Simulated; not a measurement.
# Cd2Se4O10, PBEsol: a self-consistent calculation at fixed positions

Program: an electronic-structure code (development build), plane waves with its own PAW datasets. The cell is a known structure type with other elements put in, at an estimated volume, with no exact symmetry. It was generated, and needn't be a real material.

## Input

Lengths are in Å, energies in eV and positions fractional. Keys for the starting density, mixing and convergence are left out.

```yaml
crystal:
  lattice:
    - [3.83082382, 5.72985769, -0.1830006]
    - [4.354685, -6.10122057, -0.38311041]
    - [3.38295523, -0.22942804, -5.77877572]
  atoms:
    - { symbol: Cd, position: [0.61171, 0.437732, 0.745688] }
    - { symbol: Cd, position: [0.408262, 0.596028, 0.25268] }
    - { symbol: Se, position: [0.291172, 0.004782, 0.399065] }
    - { symbol: Se, position: [0.996374, 0.722741, 0.097546] }
    - { symbol: Se, position: [0.720243, 0.987863, 0.610885] }
    - { symbol: Se, position: [0.017221, 0.300746, 0.861295] }
    - { symbol: O, position: [0.476317, 0.926685, 0.257592] }
    - { symbol: O, position: [0.076559, 0.529856, 0.23128] }
    - { symbol: O, position: [0.525737, 0.104695, 0.711021] }
    - { symbol: O, position: [0.923745, 0.484076, 0.749539] }
    - { symbol: O, position: [0.433401, 0.295092, 0.182953] }
    - { symbol: O, position: [0.745113, 0.602384, 0.312989] }
    - { symbol: O, position: [0.599561, 0.720853, 0.839946] }
    - { symbol: O, position: [0.255394, 0.394319, 0.675735] }
    - { symbol: O, position: [0.063399, 0.897159, 0.260921] }
    - { symbol: O, position: [0.898654, 0.079607, 0.74864] }
kpoints:
  mp_grid: { grid: [3, 3, 3], shift: [0.5, 0.5, 0.5] }
magnetization:
  spin_polarized: false
scf:
  occupations: { method: fermi_dirac }
  lower_state_search: "off"
hamiltonian:
  pseudopotentials: { kind: paw }
  xc: pbesol
basis:
  ecutwfc: 420
```

## Result

- Free energy: -43657.7110 eV per cell, -2728.6069 eV per atom (its zero depends on the PAW datasets)
- Energy extrapolated to zero smearing: -43657.7108 eV per cell
- Valence electrons: 164
- k-points at the start of the run: 14
- Spin: not polarised

Electrons near each atom are the smooth valence density's integral over a sphere (radii in Å: Cd 1.40, Se 1.40, O 0.95). The spheres may overlap, only waves up to 11 Å⁻¹ are summed, and the values aren't ionic charges.

| Atom | Electrons |
|---|---|
| Cd 1 | 18.54 |
| Cd 2 | 18.52 |
| Se 3 | 15.51 |
| Se 4 | 16.43 |
| Se 5 | 15.78 |
| Se 6 | 16.99 |
| O 7 | 5.59 |
| O 8 | 5.63 |
| O 9 | 5.47 |
| O 10 | 5.70 |
| O 11 | 5.57 |
| O 12 | 5.85 |
| O 13 | 5.67 |
| O 14 | 6.04 |
| O 15 | 5.50 |
| O 16 | 5.62 |

Long-wave Fourier components of the smooth valence density, as its integral over the cell times exp(-iG·r), in electrons:

| h k l | d, Å | Re | Im |
|---|---|---|---|
| 0 1 0 | 6.032 | -13.3 | 4.69 |
| 1 -1 0 | 5.896 | 4.05 | -1.02 |
| 0 1 1 | 5.829 | 18.1 | 1.27 |
| 1 0 0 | 5.721 | -8.03 | 3.06 |
| 0 0 1 | 5.530 | -3.07 | 2.48 |
| 1 0 1 | 5.424 | -20.0 | 4.89 |
| 1 -1 -1 | 4.084 | 19.3 | -2.06 |
| 1 1 1 | 4.082 | 6.93 | -1.83 |
| 1 -1 1 | 3.985 | -17.0 | 0.64 |
| 0 2 1 | 3.510 | -61.8 | 5.03 |
| 1 -2 0 | 3.493 | -22.6 | -1.74 |
| 1 -2 -1 | 3.483 | 25.3 | 2.94 |
| 1 1 0 | 3.384 | 1.41 | -0.62 |
| 0 1 -1 | 3.316 | -56.3 | 5.27 |

This state isn't known to be the ground state.
